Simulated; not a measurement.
# Al4O8H4, r2SCAN: a self-consistent calculation at fixed positions

Program: an electronic-structure code (development build), plane waves with its own PAW datasets. The cell matches entry 9005758 of the Crystallography Open Database, at 0.978 times its volume per atom.

## Input

Lengths are in Å, energies in eV and positions fractional. Keys for the starting density, mixing and convergence are left out.

```yaml
crystal:
  lattice:
    - [4.36840708, 0.0, 0.0]
    - [0.0, 9.35613591, 0.0]
    - [0.0, 0.0, 2.82432155]
  atoms:
    - { symbol: Al, position: [0.04476, 0.85544, 0.75] }
    - { symbol: Al, position: [0.95524, 0.14456, 0.25] }
    - { symbol: Al, position: [0.54476, 0.64456, 0.25] }
    - { symbol: Al, position: [0.45524, 0.35544, 0.75] }
    - { symbol: O, position: [0.71228, 0.19882, 0.75] }
    - { symbol: O, position: [0.28772, 0.80118, 0.25] }
    - { symbol: O, position: [0.21228, 0.30118, 0.25] }
    - { symbol: O, position: [0.78772, 0.69882, 0.75] }
    - { symbol: O, position: [0.19698, 0.0535, 0.75] }
    - { symbol: O, position: [0.80302, 0.9465, 0.25] }
    - { symbol: O, position: [0.69698, 0.4465, 0.25] }
    - { symbol: O, position: [0.30302, 0.5535, 0.75] }
    - { symbol: H, position: [0.4095, 0.0876, 0.75] }
    - { symbol: H, position: [0.5905, 0.9124, 0.25] }
    - { symbol: H, position: [0.9095, 0.4124, 0.25] }
    - { symbol: H, position: [0.0905, 0.5876, 0.75] }
kpoints:
  mp_grid: { grid: [4, 2, 6], shift: [0.5, 0.5, 0.0] }
magnetization:
  spin_polarized: false
scf:
  occupations: { method: gaussian, width: 0.0604 }
  lower_state_search: "off"
hamiltonian:
  pseudopotentials: { kind: paw }
  xc: r2scan
basis:
  ecutwfc: 500
```

## Result

- Free energy: -6793.2113 eV per cell, -424.5757 eV per atom (its zero depends on the PAW datasets)
- Energy extrapolated to zero smearing: -6793.2113 eV per cell
- Valence electrons: 64
- k-points at the start of the run: 8
- Spin: not polarised

Electrons near each atom are the smooth valence density's integral over a sphere (radii in Å: Al 1.40, O 0.95, H 0.66). The spheres may overlap, only waves up to 11 Å⁻¹ are summed, and the values aren't ionic charges.

| Atom | Electrons |
|---|---|
| Al 1 | 3.98 |
| Al 2 | 3.98 |
| Al 3 | 3.98 |
| Al 4 | 3.98 |
| O 5 | 5.95 |
| O 6 | 5.95 |
| O 7 | 5.95 |
| O 8 | 5.95 |
| O 9 | 6.04 |
| O 10 | 6.04 |
| O 11 | 6.04 |
| O 12 | 6.04 |
| H 13 | 1.03 |
| H 14 | 1.03 |
| H 15 | 1.03 |
| H 16 | 1.03 |

Long-wave Fourier components of the smooth valence density, as its integral over the cell times exp(-iG·r), in electrons:

| h k l | d, Å | Re | Im |
|---|---|---|---|
| 0 2 0 | 4.678 | -0.70 | 0.00 |
| 1 1 0 | 3.958 | 5.39 | 0.00 |
| 1 -1 0 | 3.958 | 5.39 | 0.00 |
| 1 2 0 | 3.193 | -0.40 | 0.00 |
| 1 -2 0 | 3.193 | 0.40 | 0.00 |
| 1 3 0 | 2.538 | 5.41 | 0.00 |
| 1 -3 0 | 2.538 | 5.41 | 0.00 |
| 0 2 1 | 2.418 | 20.0 | 0.00 |
| 0 2 -1 | 2.418 | -20.0 | 0.00 |
| 1 0 1 | 2.372 | 0.41 | 0.00 |
| 1 0 -1 | 2.372 | -0.41 | 0.00 |
| 0 4 0 | 2.339 | 6.38 | 0.00 |
| 1 1 1 | 2.299 | -2.46 | 0.00 |
| 1 1 -1 | 2.299 | 2.46 | 0.00 |

This state isn't known to be the ground state.
